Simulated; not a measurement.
# P2Sr2Pd2, ωPBEh: a self-consistent calculation at fixed positions

Program: an electronic-structure code (development build), plane waves with its own PAW datasets. The cell is a known structure type with other elements put in, at an estimated volume. It was generated, and needn't be a real material.

## Input

Lengths are in Å, energies in eV and positions fractional. Keys for the starting density, mixing and convergence are left out.

```yaml
crystal:
  lattice:
    - [4.35547788, 0.0, 0.0]
    - [-2.17773894, 3.77195841, 0.0]
    - [0.0, 0.0, 8.13009366]
  atoms:
    - { symbol: P, position: [0.3333, 0.6667, 0.25] }
    - { symbol: P, position: [0.6666, 0.3333, 0.75] }
    - { symbol: Sr, position: [0.0, 0.0, 0.0] }
    - { symbol: Sr, position: [0.0, 0.0, 0.5] }
    - { symbol: Pd, position: [0.3333, 0.6667, 0.75], spin: 1.0 }
    - { symbol: Pd, position: [0.6666, 0.3333, 0.25], spin: -1.0 }
kpoints:
  mp_grid: { grid: [5, 5, 3], shift: [0, 0, 0] }
magnetization:
  spin_polarized: true
scf:
  occupations: { method: gaussian, width: 0.0171 }
hamiltonian:
  pseudopotentials: { kind: paw }
  xc: wpbeh
basis:
  ecutwfc: 420
```

## Result

- Free energy: -22556.9965 eV per cell, -3759.4994 eV per atom (its zero depends on the PAW datasets)
- Energy extrapolated to zero smearing: -22556.9963 eV per cell
- Valence electrons: 66
- k-points at the start of the run: 26
- Spin: collinear
- Total spin moment of the cell: about 0.7 μB

Electrons near each atom are the smooth valence density's integral over a sphere (radii in Å: P 1.39, Sr 1.40, Pd 1.40). The spheres may overlap, only waves up to 11 Å⁻¹ are summed, and the values aren't ionic charges. The spin moments are the program's own, from other spheres that don't overlap.

| Atom | Electrons | Spin moment, μB |
|---|---|---|
| P 1 | 4.51 | 0.12 |
| P 2 | 4.51 | 0.12 |
| Sr 3 | 8.04 | 0.01 |
| Sr 4 | 8.04 | 0.01 |
| Pd 5 | 17.37 | 0.14 |
| Pd 6 | 17.37 | 0.14 |

Long-wave Fourier components of the smooth valence density, as its integral over the cell times exp(-iG·r), in electrons:

| h k l | d, Å | Re | Im |
|---|---|---|---|
| 0 0 2 | 4.065 | -21.6 | 0.00 |
| 0 1 0 | 3.772 | -4.61 | 0.00 |
| 1 0 0 | 3.772 | -4.61 | -0.01 |
| 1 -1 0 | 3.772 | -4.62 | -0.01 |
| 0 1 1 | 3.422 | -18.2 | 0.00 |
| 0 1 -1 | 3.422 | 18.2 | 0.00 |
| 1 0 1 | 3.422 | 18.2 | 0.01 |
| 1 0 -1 | 3.422 | -18.2 | -0.01 |
| 1 -1 1 | 3.422 | -18.2 | -0.01 |
| 1 -1 -1 | 3.422 | 18.2 | 0.01 |
| 0 1 2 | 2.765 | 20.6 | 0.00 |
| 0 1 -2 | 2.765 | 20.6 | 0.00 |
| 1 0 2 | 2.765 | 20.6 | 0.00 |
| 1 0 -2 | 2.765 | 20.6 | 0.00 |

This state isn't known to be the ground state.
